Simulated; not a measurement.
# F4Sn, PBEsol: a self-consistent calculation at fixed positions

Program: an electronic-structure code (development build), plane waves with its own PAW datasets. The cell is a known structure type with other elements put in, then strained and with its atoms displaced. It was generated, and needn't be a real material.

## Input

Lengths are in Å, energies in eV and positions fractional. Keys for the starting density, mixing and convergence are left out.

```yaml
crystal:
  lattice:
    - [-2.952626, 2.88202, 2.9687]
    - [2.876401, -2.878196, 2.888652]
    - [2.985102, 2.910673, -2.964876]
  atoms:
    - { symbol: F, position: [0.339789, 0.331685, 0.353276] }
    - { symbol: F, position: [0.645135, 0.007701, 0.984644] }
    - { symbol: F, position: [0.97745, 0.992864, 0.630885] }
    - { symbol: F, position: [0.009968, 0.644907, 0.996098] }
    - { symbol: Sn, position: [0.995353, 0.996549, 0.985206] }
kpoints:
  mp_grid: { grid: [5, 5, 4], shift: [0.5, 0.0, 0.5] }
magnetization:
  spin_polarized: false
scf:
  occupations: { method: fermi_dirac }
  lower_state_search: "off"
hamiltonian:
  pseudopotentials: { kind: paw }
  xc: pbesol
basis:
  ecutwfc: 420
```

## Result

- Free energy: -9150.5023 eV per cell, -1830.1005 eV per atom (its zero depends on the PAW datasets)
- Energy extrapolated to zero smearing: -9150.5023 eV per cell
- Valence electrons: 42
- k-points at the start of the run: 50
- Spin: not polarised

Electrons near each atom are the smooth valence density's integral over a sphere (radii in Å: F 0.96, Sn 1.40). The spheres may overlap, only waves up to 11 Å⁻¹ are summed, and the values aren't ionic charges.

| Atom | Electrons |
|---|---|
| F 1 | 6.79 |
| F 2 | 6.77 |
| F 3 | 6.78 |
| F 4 | 6.77 |
| Sn 5 | 14.01 |

Long-wave Fourier components of the smooth valence density, as its integral over the cell times exp(-iG·r), in electrons:

| h k l | d, Å | Re | Im |
|---|---|---|---|
| 1 0 -1 | 4.197 | 15.4 | -0.48 |
| 0 0 1 | 4.143 | 14.2 | 1.26 |
| 1 0 0 | 4.121 | 15.0 | 0.44 |
| 0 1 -1 | 4.115 | 14.3 | -0.48 |
| 1 -1 0 | 4.097 | 14.0 | 0.42 |
| 0 1 0 | 4.089 | 15.3 | -0.31 |
| 1 -1 -1 | 2.930 | -5.17 | -0.04 |
| 1 1 -1 | 2.928 | -2.73 | -0.57 |
| 1 -1 1 | 2.896 | -6.97 | -0.15 |
| 1 0 -2 | 2.417 | 5.00 | 11.0 |
| 1 1 -2 | 2.411 | 5.64 | 13.2 |
| 2 0 -1 | 2.404 | 5.41 | -13.9 |
| 2 -1 -1 | 2.400 | 4.22 | -12.2 |
| 0 1 -2 | 2.392 | 4.50 | 9.81 |

This state isn't known to be the ground state.
